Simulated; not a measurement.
# I2Ag2, PBE: a self-consistent calculation at fixed positions

Program: an electronic-structure code (development build), plane waves with its own PAW datasets. The cell is strained, with displaced atoms. It was generated, and needn't be a real material.

## Input

Lengths are in Å, energies in eV and positions fractional. Keys for the starting density, mixing and convergence are left out.

```yaml
crystal:
  lattice:
    - [-3.054707, -0.053075, 3.147486]
    - [3.120616, -0.051641, 3.213396]
    - [0.001434, 5.887347, -0.104717]
  atoms:
    - { symbol: I, position: [0.002935, 0.00615, 0.49615] }
    - { symbol: I, position: [0.485964, 0.503584, 0.980068] }
    - { symbol: Ag, position: [0.012296, 0.001775, 0.990255] }
    - { symbol: Ag, position: [0.494355, 0.51042, 0.505777] }
kpoints:
  mp_grid: { grid: [4, 4, 3], shift: [0.0, 0.0, 0.5] }
magnetization:
  spin_polarized: false
scf:
  occupations: { method: gaussian, width: 0.0857 }
  lower_state_search: "off"
hamiltonian:
  pseudopotentials: { kind: paw }
  xc: pbe
basis:
  ecutwfc: 420
```

## Result

- Free energy: -30207.5464 eV per cell, -7551.8866 eV per atom (its zero depends on the PAW datasets)
- Energy extrapolated to zero smearing: -30207.5464 eV per cell
- Valence electrons: 72
- k-points at the start of the run: 26
- Spin: not polarised

Electrons near each atom are the smooth valence density's integral over a sphere (radii in Å: I 1.40, Ag 1.40). The spheres may overlap, only waves up to 11 Å⁻¹ are summed, and the values aren't ionic charges.

| Atom | Electrons |
|---|---|
| I 1 | 15.08 |
| I 2 | 15.09 |
| Ag 3 | 17.88 |
| Ag 4 | 17.88 |

Long-wave Fourier components of the smooth valence density, as its integral over the cell times exp(-iG·r), in electrons:

| h k l | d, Å | Re | Im |
|---|---|---|---|
| 0 0 1 | 5.885 | -0.13 | 3.12 |
| 0 1 0 | 4.476 | 0.03 | 0.64 |
| 1 0 0 | 4.383 | 0.01 | -3.13 |
| 0 1 -1 | 3.604 | 5.15 | 1.02 |
| 1 0 -1 | 3.557 | 4.90 | -0.01 |
| 0 1 1 | 3.523 | 5.04 | -1.74 |
| 1 0 1 | 3.475 | 5.34 | -2.71 |
| 1 1 0 | 3.179 | 47.4 | -1.47 |
| 1 -1 0 | 3.087 | 46.3 | 1.79 |
| 0 0 2 | 2.942 | 44.4 | 3.54 |
| 1 1 -1 | 2.838 | -0.12 | -1.70 |
| 1 1 1 | 2.757 | -0.14 | 2.56 |
| 1 -1 -1 | 2.735 | 0.02 | -3.23 |
| 1 -1 1 | 2.733 | -0.22 | 0.95 |

This state isn't known to be the ground state.
